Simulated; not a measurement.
# Co2Os2Al, PBE with spin-orbit coupling: a self-consistent calculation at fixed positions

Program: an electronic-structure code (development build), plane waves with its own PAW datasets. The cell is a known structure type with other elements put in, at an estimated volume. It was generated, and needn't be a real material.

## Input

Lengths are in Å, energies in eV and positions fractional. Keys for the starting density, mixing and convergence are left out.

```yaml
crystal:
  lattice:
    - [0.0, 4.862197, 0.0]
    - [3.628719, 0.0, 0.0]
    - [1.81436, 2.431099, -3.812633]
  atoms:
    - { symbol: Co, position: [0.7307, 0.5, 0.0] }
    - { symbol: Co, position: [0.2693, 0.5, 0.0] }
    - { symbol: Os, position: [0.29762, 0.79762, 0.40476] }
    - { symbol: Os, position: [0.70238, 0.20238, 0.59524] }
    - { symbol: Al, position: [0.0, 0.0, 0.0] }
kpoints:
  mp_grid: { grid: [5, 6, 5], shift: [0.0, 0.5, 0.0] }
magnetization:
  noncollinear: true
  spin_orbit: true
scf:
  occupations: { method: fermi_dirac }
hamiltonian:
  pseudopotentials: { kind: paw_fr }
  xc: pbe
basis:
  ecutwfc: 420
```

## Result

- Free energy: -33616.4624 eV per cell, -6723.2925 eV per atom (its zero depends on the PAW datasets)
- Energy extrapolated to zero smearing: -33616.3538 eV per cell
- Valence electrons: 69
- k-points at the start of the run: 45
- Spin: spinor wavefunctions, with every site's spin moment under 0.01 μB

Electrons near each atom are the smooth valence density's integral over a sphere (radii in Å: Co 1.39, Os 1.40, Al 1.40). The spheres may overlap, only waves up to 11 Å⁻¹ are summed, and the values aren't ionic charges.

| Atom | Electrons |
|---|---|
| Co 1 | 17.40 |
| Co 2 | 17.40 |
| Os 3 | 14.68 |
| Os 4 | 14.68 |
| Al 5 | 2.91 |

Long-wave Fourier components of the smooth valence density, as its integral over the cell times exp(-iG·r), in electrons:

| h k l | d, Å | Re | Im |
|---|---|---|---|
| 1 0 0 | 4.100 | -9.00 | 0.00 |
| 1 0 1 | 4.100 | -9.00 | 0.00 |
| 0 0 1 | 3.813 | 10.8 | 0.00 |
| 0 1 1 | 3.277 | -19.8 | 0.00 |
| 0 1 0 | 3.277 | -19.8 | 0.00 |
| 1 -1 0 | 2.908 | -14.0 | 0.00 |
| 1 1 1 | 2.908 | -14.0 | 0.00 |
| 2 0 1 | 2.431 | -7.58 | 0.00 |
| 1 1 0 | 2.312 | 13.3 | 0.00 |
| 1 1 2 | 2.312 | 13.3 | 0.00 |
| 1 -1 1 | 2.312 | 13.3 | 0.00 |
| 1 -1 -1 | 2.312 | 13.3 | 0.00 |
| 1 0 2 | 2.252 | 7.24 | 0.00 |
| 1 0 -1 | 2.252 | 7.24 | 0.00 |

This state isn't known to be the ground state.
